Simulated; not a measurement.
# Y2C2I2LuZn, PBE: a self-consistent calculation at fixed positions

Program: an electronic-structure code (development build), plane waves with its own PAW datasets. The cell is a stack of two films. It was generated, and needn't be a real material.

## Input

Lengths are in Å, energies in eV and positions fractional. Keys for the starting density, mixing and convergence are left out.

```yaml
crystal:
  lattice:
    - [3.938402, -0.005999, 0.013996]
    - [-0.949243, -3.570465, -0.049295]
    - [0.055928, 0.201282, 15.462088]
  atoms:
    - { symbol: "Y", position: [0.313372, 0.797156, 0.07182] }
    - { symbol: "Y", position: [0.782277, 0.528359, 0.271728] }
    - { symbol: C, position: [0.90165, 0.084492, 0.150974] }
    - { symbol: C, position: [0.201237, 0.244013, 0.195338] }
    - { symbol: I, position: [0.441667, 0.859868, 0.413569] }
    - { symbol: I, position: [0.811334, 0.538337, 0.660573] }
    - { symbol: Lu, position: [0.250195, 0.027305, 0.820556] }
    - { symbol: Zn, position: [0.750943, 0.529552, 0.924685] }
kpoints:
  mp_grid: { grid: [5, 5, 2], shift: [0.0, 0.5, 0.5] }
magnetization:
  spin_polarized: false
scf:
  occupations: { method: fermi_dirac }
  lower_state_search: "off"
hamiltonian:
  pseudopotentials: { kind: paw }
  xc: pbe
basis:
  ecutwfc: 420
```

## Result

- Free energy: -41279.8556 eV per cell, -5159.9819 eV per atom (its zero depends on the PAW datasets)
- Energy extrapolated to zero smearing: -41279.7851 eV per cell
- Valence electrons: 101
- k-points at the start of the run: 25
- Spin: not polarised

Electrons near each atom are the smooth valence density's integral over a sphere (radii in Å: Y 1.40, C 1.06, I 1.40, Lu 1.40, Zn 1.40). The spheres may overlap, only waves up to 11 Å⁻¹ are summed, and the values aren't ionic charges.

| Atom | Electrons |
|---|---|
| Y 1 | 8.81 |
| Y 2 | 8.85 |
| C 3 | 4.08 |
| C 4 | 4.09 |
| I 5 | 15.13 |
| I 6 | 15.05 |
| Lu 7 | 22.65 |
| Zn 8 | 11.16 |

Long-wave Fourier components of the smooth valence density, as its integral over the cell times exp(-iG·r), in electrons:

| h k l | d, Å | Re | Im |
|---|---|---|---|
| 0 0 1 | 15.458 | 9.64 | 11.0 |
| 0 0 2 | 7.729 | -14.8 | 16.0 |
| 0 0 3 | 5.153 | -5.61 | -6.71 |
| 0 0 4 | 3.865 | -19.2 | 4.45 |
| 1 0 0 | 3.808 | -4.80 | -3.53 |
| 1 0 1 | 3.697 | 10.1 | -1.30 |
| 1 0 -1 | 3.697 | 2.54 | -14.9 |
| 0 1 0 | 3.571 | 3.66 | 13.1 |
| 0 1 -1 | 3.499 | -0.85 | -7.87 |
| 0 1 1 | 3.460 | 7.56 | -3.01 |
| 1 0 2 | 3.416 | 3.40 | -10.5 |
| 1 0 -2 | 3.415 | -24.3 | 16.4 |
| 0 1 -2 | 3.274 | 0.27 | -6.73 |
| 0 1 2 | 3.210 | -5.56 | 27.3 |

This state isn't known to be the ground state.
